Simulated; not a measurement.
# Ba2Ti2O6, r2SCAN: a self-consistent calculation at fixed positions

Program: an electronic-structure code (development build), plane waves with its own PAW datasets. The cell matches entry 9014627 of the Crystallography Open Database, at 0.975 times its volume per atom.

## Input

Lengths are in Å, energies in eV and positions fractional. Keys for the starting density, mixing and convergence are left out.

```yaml
crystal:
  lattice:
    - [-3.94679006, 0.0, 0.0]
    - [0.0, -2.81141617, 2.82103378]
    - [0.0, 5.62283235, 5.64206757]
  atoms:
    - { symbol: Ba, position: [0.0, 0.0, 0.0] }
    - { symbol: Ba, position: [0.0, 0.0, 0.5] }
    - { symbol: Ti, position: [0.5, 0.5143, 0.25715] }
    - { symbol: Ti, position: [0.5, 0.5143, 0.75715] }
    - { symbol: O, position: [0.0, 0.489, 0.2445] }
    - { symbol: O, position: [0.0, 0.489, 0.7445] }
    - { symbol: O, position: [0.5, 0.99223, 0.252215] }
    - { symbol: O, position: [0.5, 0.99223, 0.752215] }
    - { symbol: O, position: [0.5, 0.50443, 0.496115] }
    - { symbol: O, position: [0.5, 0.50443, 0.996115] }
kpoints:
  mp_grid: { grid: [5, 5, 3], shift: [0.0, 0.5, 0.0] }
magnetization:
  spin_polarized: false
scf:
  occupations: { method: fermi_dirac }
hamiltonian:
  pseudopotentials: { kind: paw }
  xc: r2scan
basis:
  ecutwfc: 500
```

## Result

- Free energy: -20367.5643 eV per cell, -2036.7564 eV per atom (its zero depends on the PAW datasets)
- Energy extrapolated to zero smearing: -20367.5643 eV per cell
- Valence electrons: 80
- k-points at the start of the run: 24
- Spin: not polarised

Electrons near each atom are the smooth valence density's integral over a sphere (radii in Å: Ba 1.40, Ti 1.40, O 0.95). The spheres may overlap, only waves up to 11 Å⁻¹ are summed, and the values aren't ionic charges.

| Atom | Electrons |
|---|---|
| Ba 1 | 7.45 |
| Ba 2 | 7.45 |
| Ti 3 | 11.84 |
| Ti 4 | 11.84 |
| O 5 | 5.76 |
| O 6 | 5.76 |
| O 7 | 5.76 |
| O 8 | 5.76 |
| O 9 | 5.76 |
| O 10 | 5.76 |

Long-wave Fourier components of the smooth valence density, as its integral over the cell times exp(-iG·r), in electrons:

| h k l | d, Å | Re | Im |
|---|---|---|---|
| 0 0 2 | 3.983 | -17.0 | 1.65 |
| 0 1 0 | 3.983 | -17.0 | 1.65 |
| 1 0 0 | 3.947 | -17.0 | 0.00 |
| 0 1 2 | 2.821 | 10.6 | -1.66 |
| 0 1 -2 | 2.811 | 10.9 | 0.00 |
| 1 0 2 | 2.803 | 10.8 | -2.52 |
| 1 0 -2 | 2.803 | 10.8 | 2.52 |
| 1 1 0 | 2.803 | 10.8 | -2.52 |
| 1 -1 0 | 2.803 | 10.8 | 2.52 |
| 1 1 2 | 2.295 | 14.2 | 3.37 |
| 1 -1 -2 | 2.295 | 14.2 | -3.37 |
| 1 1 -2 | 2.290 | 14.0 | 0.00 |
| 1 -1 2 | 2.290 | 14.0 | 0.00 |
| 0 0 4 | 1.991 | 29.2 | -0.56 |

This state isn't known to be the ground state.
